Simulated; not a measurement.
# Ni2SmGe2, a composed functional: a self-consistent calculation at fixed positions

Program: an electronic-structure code (development build), plane waves with its own PAW datasets. The cell is a known structure type with other elements put in, at an estimated volume. It was generated, and needn't be a real material.

## Input

Lengths are in Å, energies in eV and positions fractional. Keys for the starting density, mixing and convergence are left out.

```yaml
crystal:
  lattice:
    - [0.0, 3.93278, 0.0]
    - [3.93278, 0.0, 0.0]
    - [1.96639, 1.96639, -4.718032]
  atoms:
    - { symbol: Ni, position: [0.75, 0.25, 0.5] }
    - { symbol: Ni, position: [0.25, 0.75, 0.5] }
    - { symbol: Sm, position: [0.0, 0.0, 0.0] }
    - { symbol: Ge, position: [0.375, 0.375, 0.25] }
    - { symbol: Ge, position: [0.625, 0.625, 0.75] }
kpoints:
  mp_grid: { grid: [5, 5, 4], shift: [0.5, 0.5, 0.5] }
magnetization:
  spin_polarized: false
scf:
  occupations: { method: fermi_dirac }
  lower_state_search: "off"
hamiltonian:
  pseudopotentials: { kind: paw }
  xc: { exchange: { rpw86: 0.56, b88: 0.44 }, correlation: pbesol }
basis:
  ecutwfc: 420
```

## Result

- Free energy: -28674.4235 eV per cell, -5734.8847 eV per atom (its zero depends on the PAW datasets)
- Energy extrapolated to zero smearing: -28674.0653 eV per cell
- Valence electrons: 80
- k-points at the start of the run: 30
- Spin: not polarised

Electrons near each atom are the smooth valence density's integral over a sphere (radii in Å: Ni 1.38, Sm 1.40, Ge 1.40). The spheres may overlap, only waves up to 11 Å⁻¹ are summed, and the values aren't ionic charges.

| Atom | Electrons |
|---|---|
| Ni 1 | 18.09 |
| Ni 2 | 18.09 |
| Sm 3 | 13.89 |
| Ge 4 | 13.63 |
| Ge 5 | 13.63 |

Long-wave Fourier components of the smooth valence density, as its integral over the cell times exp(-iG·r), in electrons:

| h k l | d, Å | Re | Im |
|---|---|---|---|
| 0 0 1 | 4.718 | -19.8 | 0.00 |
| 0 1 0 | 3.630 | -4.91 | 0.00 |
| 0 1 1 | 3.630 | -4.91 | 0.00 |
| 1 0 0 | 3.630 | -4.91 | 0.00 |
| 1 0 1 | 3.630 | -4.91 | 0.00 |
| 1 1 1 | 2.781 | 0.21 | 0.00 |
| 1 -1 0 | 2.781 | 0.21 | 0.00 |
| 0 1 2 | 2.456 | 19.0 | 0.00 |
| 0 1 -1 | 2.456 | 19.0 | 0.00 |
| 1 0 2 | 2.456 | 19.0 | 0.00 |
| 1 0 -1 | 2.456 | 19.0 | 0.00 |
| 1 1 0 | 2.396 | 30.7 | 0.00 |
| 1 1 2 | 2.396 | 30.7 | 0.00 |
| 1 -1 1 | 2.396 | 30.7 | 0.00 |

This state isn't known to be the ground state.
